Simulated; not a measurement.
# La2Ge4Si2Li, r2SCAN: a self-consistent calculation at fixed positions

Program: an electronic-structure code (development build), plane waves with its own PAW datasets. The cell is strained, with displaced atoms. It was generated, and needn't be a real material.

## Input

Lengths are in Å, energies in eV and positions fractional. Keys for the starting density, mixing and convergence are left out.

```yaml
crystal:
  lattice:
    - [4.110607, -0.013658, 0.021189]
    - [2.090002, -10.535423, -0.000903]
    - [-0.022335, -0.00477, -4.361899]
  atoms:
    - { symbol: La, position: [0.185114, 0.661431, 0.976811] }
    - { symbol: La, position: [0.849512, 0.337031, 0.965487] }
    - { symbol: Ge, position: [0.043316, 0.878775, 0.502783] }
    - { symbol: Ge, position: [0.933565, 0.115974, 0.49693] }
    - { symbol: Ge, position: [0.42533, 0.104534, 0.008465] }
    - { symbol: Ge, position: [0.593235, 0.889913, 0.049481] }
    - { symbol: Si, position: [0.320278, 0.423055, 0.515459] }
    - { symbol: Si, position: [0.714139, 0.579203, 0.513032] }
    - { symbol: Li, position: [0.995721, 0.998965, 0.979268] }
kpoints:
  mp_grid: { grid: [5, 2, 4], shift: [0.5, 0.5, 0.0] }
magnetization:
  spin_polarized: false
scf:
  occupations: { method: gaussian, width: 0.107 }
  lower_state_search: "off"
hamiltonian:
  pseudopotentials: { kind: paw }
  xc: r2scan
basis:
  ecutwfc: 500
```

## Result

- Free energy: -31226.9674 eV per cell, -3469.6630 eV per atom (its zero depends on the PAW datasets)
- Energy extrapolated to zero smearing: -31226.9601 eV per cell
- Valence electrons: 89
- k-points at the start of the run: 20
- Spin: not polarised

Electrons near each atom are the smooth valence density's integral over a sphere (radii in Å: La 1.40, Ge 1.40, Si 1.40, Li 1.40). The spheres may overlap, only waves up to 11 Å⁻¹ are summed, and the values aren't ionic charges.

| Atom | Electrons |
|---|---|
| La 1 | 8.25 |
| La 2 | 8.24 |
| Ge 3 | 12.94 |
| Ge 4 | 12.89 |
| Ge 5 | 13.10 |
| Ge 6 | 13.13 |
| Si 7 | 3.26 |
| Si 8 | 3.26 |
| Li 9 | 3.75 |

Long-wave Fourier components of the smooth valence density, as its integral over the cell times exp(-iG·r), in electrons:

| h k l | d, Å | Re | Im |
|---|---|---|---|
| 0 1 0 | 10.528 | 26.9 | 0.71 |
| 0 2 0 | 5.264 | 5.83 | 0.17 |
| 0 0 1 | 4.362 | 10.1 | -1.04 |
| 1 1 0 | 4.039 | 5.69 | 2.28 |
| 0 1 1 | 4.033 | 2.13 | -4.57 |
| 1 0 0 | 4.029 | 8.38 | 2.20 |
| 0 1 -1 | 4.026 | -1.68 | 4.03 |
| 1 2 0 | 3.557 | -11.8 | 2.10 |
| 1 -1 0 | 3.537 | -3.38 | 2.08 |
| 0 3 0 | 3.510 | -10.4 | -0.93 |
| 0 2 1 | 3.362 | 0.90 | -1.52 |
| 0 2 -1 | 3.355 | -2.82 | 0.67 |
| 1 1 -1 | 2.978 | -30.3 | -5.35 |
| 1 0 -1 | 2.975 | -29.3 | -4.87 |

This state isn't known to be the ground state.
